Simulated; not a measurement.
# FeO6Rb2Ti, PBE: a self-consistent calculation at fixed positions

Program: an electronic-structure code (development build), plane waves with its own PAW datasets. The cell is a known structure type with other elements put in, then strained and with its atoms displaced. It was generated, and needn't be a real material.

## Input

Lengths are in Å, energies in eV and positions fractional. Keys for the starting density, mixing and convergence are left out.

```yaml
crystal:
  lattice:
    - [-0.005344, 3.967187, 4.209308]
    - [4.094597, -0.018203, 4.222167]
    - [4.008156, 3.893605, 0.068238]
  atoms:
    - { symbol: Fe, position: [0.995417, 0.997372, 0.991292] }
    - { symbol: O, position: [0.758363, 0.254995, 0.240658] }
    - { symbol: O, position: [0.227647, 0.757549, 0.209737] }
    - { symbol: O, position: [0.243476, 0.781563, 0.754184] }
    - { symbol: O, position: [0.76155, 0.240986, 0.76661] }
    - { symbol: O, position: [0.219695, 0.2219, 0.762615] }
    - { symbol: O, position: [0.776729, 0.750717, 0.235172] }
    - { symbol: Rb, position: [0.213292, 0.26206, 0.26037] }
    - { symbol: Rb, position: [0.745658, 0.770566, 0.707443] }
    - { symbol: Ti, position: [0.507837, 0.514057, 0.494474] }
kpoints:
  mp_grid: { grid: [4, 4, 4], shift: [0.5, 0.0, 0.5] }
magnetization:
  spin_polarized: false
scf:
  occupations: { method: fermi_dirac }
  lower_state_search: "off"
hamiltonian:
  pseudopotentials: { kind: paw }
  xc: pbe
basis:
  ecutwfc: 420
```

## Result

- Free energy: -16918.3278 eV per cell, -1691.8328 eV per atom (its zero depends on the PAW datasets)
- Energy extrapolated to zero smearing: -16918.1438 eV per cell
- Valence electrons: 82
- k-points at the start of the run: 32
- Spin: not polarised

Electrons near each atom are the smooth valence density's integral over a sphere (radii in Å: Fe 1.40, O 0.95, Rb 1.40, Ti 1.40). The spheres may overlap, only waves up to 11 Å⁻¹ are summed, and the values aren't ionic charges.

| Atom | Electrons |
|---|---|
| Fe 1 | 17.19 |
| O 2 | 5.52 |
| O 3 | 5.57 |
| O 4 | 5.58 |
| O 5 | 5.59 |
| O 6 | 5.50 |
| O 7 | 5.55 |
| Rb 8 | 7.56 |
| Rb 9 | 7.57 |
| Ti 10 | 10.79 |

Long-wave Fourier components of the smooth valence density, as its integral over the cell times exp(-iG·r), in electrons:

| h k l | d, Å | Re | Im |
|---|---|---|---|
| 0 1 0 | 4.727 | 7.00 | 0.97 |
| 1 0 0 | 4.710 | 9.05 | 1.12 |
| 1 1 1 | 4.696 | 9.92 | 2.75 |
| 0 0 1 | 4.594 | 5.40 | 0.32 |
| 1 1 0 | 4.181 | 20.6 | -2.78 |
| 0 1 1 | 4.053 | 20.2 | 3.26 |
| 1 0 1 | 3.938 | 20.8 | -2.38 |
| 1 2 1 | 2.939 | 17.7 | 1.44 |
| 2 1 1 | 2.887 | 17.8 | -0.79 |
| 1 0 -1 | 2.881 | 17.0 | -0.91 |
| 1 -1 0 | 2.858 | 16.8 | 0.30 |
| 0 1 -1 | 2.847 | 16.8 | -4.02 |
| 1 1 2 | 2.792 | 16.8 | 3.10 |
| 2 2 1 | 2.518 | 4.20 | 2.49 |

This state isn't known to be the ground state.
